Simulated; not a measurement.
# Os4S7, LDA: a self-consistent calculation at fixed positions

Program: an electronic-structure code (development build), plane waves with its own PAW datasets. The cell is a crystal's, with a point defect. It was generated, and needn't be a real material.

## Input

Lengths are in Å, energies in eV and positions fractional. Keys for the starting density, mixing and convergence are left out.

```yaml
crystal:
  lattice:
    - [5.61035, 0.026515, -0.044853]
    - [0.026515, 5.839939, 0.067056]
    - [-0.044853, 0.067056, 5.751375]
  atoms:
    - { symbol: Os, position: [0.02607, 0.997001, 0.0058] }
    - { symbol: Os, position: [0.521646, 0.972832, 0.485877] }
    - { symbol: Os, position: [0.490899, 0.503686, 0.984251] }
    - { symbol: Os, position: [0.994267, 0.494219, 0.509165] }
    - { symbol: S, position: [0.385538, 0.364933, 0.371103] }
    - { symbol: S, position: [0.129998, 0.636824, 0.911526] }
    - { symbol: S, position: [0.83282, 0.109163, 0.626959] }
    - { symbol: S, position: [0.601208, 0.60844, 0.610248] }
    - { symbol: S, position: [0.882494, 0.388481, 0.099898] }
    - { symbol: S, position: [0.121215, 0.875689, 0.416753] }
    - { symbol: S, position: [0.373978, 0.13316, 0.908273] }
kpoints:
  mp_grid: { grid: [3, 3, 3], shift: [0.5, 0.5, 0.0] }
magnetization:
  spin_polarized: false
scf:
  occupations: { method: fermi_dirac }
  lower_state_search: "off"
hamiltonian:
  pseudopotentials: { kind: paw }
  xc: lda
basis:
  ecutwfc: 420
```

## Result

- Free energy: -50559.4236 eV per cell, -4596.3112 eV per atom (its zero depends on the PAW datasets)
- Energy extrapolated to zero smearing: -50559.3436 eV per cell
- Valence electrons: 106
- k-points at the start of the run: 14
- Spin: not polarised

Electrons near each atom are the smooth valence density's integral over a sphere (radii in Å: Os 1.40, S 1.32). The spheres may overlap, only waves up to 11 Å⁻¹ are summed, and the values aren't ionic charges.

| Atom | Electrons |
|---|---|
| Os 1 | 15.02 |
| Os 2 | 15.18 |
| Os 3 | 15.19 |
| Os 4 | 14.87 |
| S 5 | 5.44 |
| S 6 | 5.75 |
| S 7 | 5.70 |
| S 8 | 5.69 |
| S 9 | 5.47 |
| S 10 | 5.48 |
| S 11 | 5.48 |

Long-wave Fourier components of the smooth valence density, as the integral over the cell of the density times exp(-iG·r), in electrons:

| h k l | d, Å | Re | Im |
|---|---|---|---|
| 0 1 0 | 5.839 | -3.53 | -0.86 |
| 0 0 1 | 5.750 | -2.58 | 3.34 |
| 1 0 0 | 5.610 | 1.77 | -3.74 |
| 0 1 1 | 4.145 | -4.27 | -4.32 |
| 1 1 0 | 4.064 | 4.21 | -0.80 |
| 0 1 -1 | 4.050 | -0.68 | -2.70 |
| 1 0 -1 | 4.048 | 4.83 | -5.61 |
| 1 -1 0 | 4.026 | -0.10 | -2.08 |
| 1 0 1 | 3.984 | 0.20 | -8.54 |
| 1 -1 -1 | 3.341 | 32.7 | -6.69 |
| 1 1 1 | 3.326 | 32.0 | 0.19 |
| 1 1 -1 | 3.312 | 32.2 | -1.10 |
| 1 -1 1 | 3.256 | 27.7 | -5.35 |
| 0 2 0 | 2.919 | 35.4 | 1.22 |

This state isn't known to be the ground state.
